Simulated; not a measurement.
# PbSc, r2SCAN: a self-consistent calculation at fixed positions

Program: an electronic-structure code (development build), plane waves with its own PAW datasets. The cell is a known structure type with other elements put in, then strained and with its atoms displaced. It was generated, and needn't be a real material.

## Input

Lengths are in Å, energies in eV and positions fractional. Keys for the starting density, mixing and convergence are left out.

```yaml
crystal:
  lattice:
    - [3.53406, 0.013821, 0.019775]
    - [0.013821, 3.837482, 0.04354]
    - [0.019775, 0.04354, 3.633412]
  atoms:
    - { symbol: Pb, position: [0.072535, 0.898383, 0.041889] }
    - { symbol: Sc, position: [0.502489, 0.432647, 0.511283] }
kpoints:
  mp_grid: { grid: [5, 5, 5], shift: [0.0, 0.0, 0.0] }
magnetization:
  spin_polarized: false
scf:
  occupations: { method: fermi_dirac }
  lower_state_search: "off"
hamiltonian:
  pseudopotentials: { kind: paw }
  xc: r2scan
basis:
  ecutwfc: 500
```

## Result

- Free energy: -14062.0253 eV per cell, -7031.0127 eV per atom (its zero depends on the PAW datasets)
- Energy extrapolated to zero smearing: -14061.9816 eV per cell
- Valence electrons: 25
- k-points at the start of the run: 63
- Spin: not polarised

Electrons near each atom are the smooth valence density's integral over a sphere (radii in Å: Pb 1.40, Sc 1.40). The spheres may overlap, only waves up to 11 Å⁻¹ are summed, and the values aren't ionic charges.

| Atom | Electrons |
|---|---|
| Pb 1 | 12.21 |
| Sc 2 | 9.43 |

Long-wave Fourier components of the smooth valence density, as its integral over the cell times exp(-iG·r), in electrons:

| h k l | d, Å | Re | Im |
|---|---|---|---|
| 0 1 0 | 3.837 | 0.64 | 2.50 |
| 0 0 1 | 3.632 | 1.45 | -1.84 |
| 1 0 0 | 3.534 | 0.81 | -3.80 |
| 0 1 1 | 2.669 | 11.4 | 4.35 |
| 1 1 0 | 2.609 | 11.3 | 3.35 |
| 0 1 -1 | 2.608 | 8.78 | 7.57 |
| 1 -1 0 | 2.590 | 7.84 | -7.91 |
| 1 0 1 | 2.547 | 10.0 | -4.52 |
| 1 0 -1 | 2.519 | 11.3 | -0.87 |
| 1 1 1 | 2.143 | 0.50 | -1.86 |
| 1 -1 -1 | 2.116 | -1.01 | -1.82 |
| 1 -1 1 | 2.101 | -2.87 | -2.30 |
| 1 1 -1 | 2.095 | 0.22 | -0.06 |
| 0 2 0 | 1.918 | 3.70 | 6.62 |

This state isn't known to be the ground state.
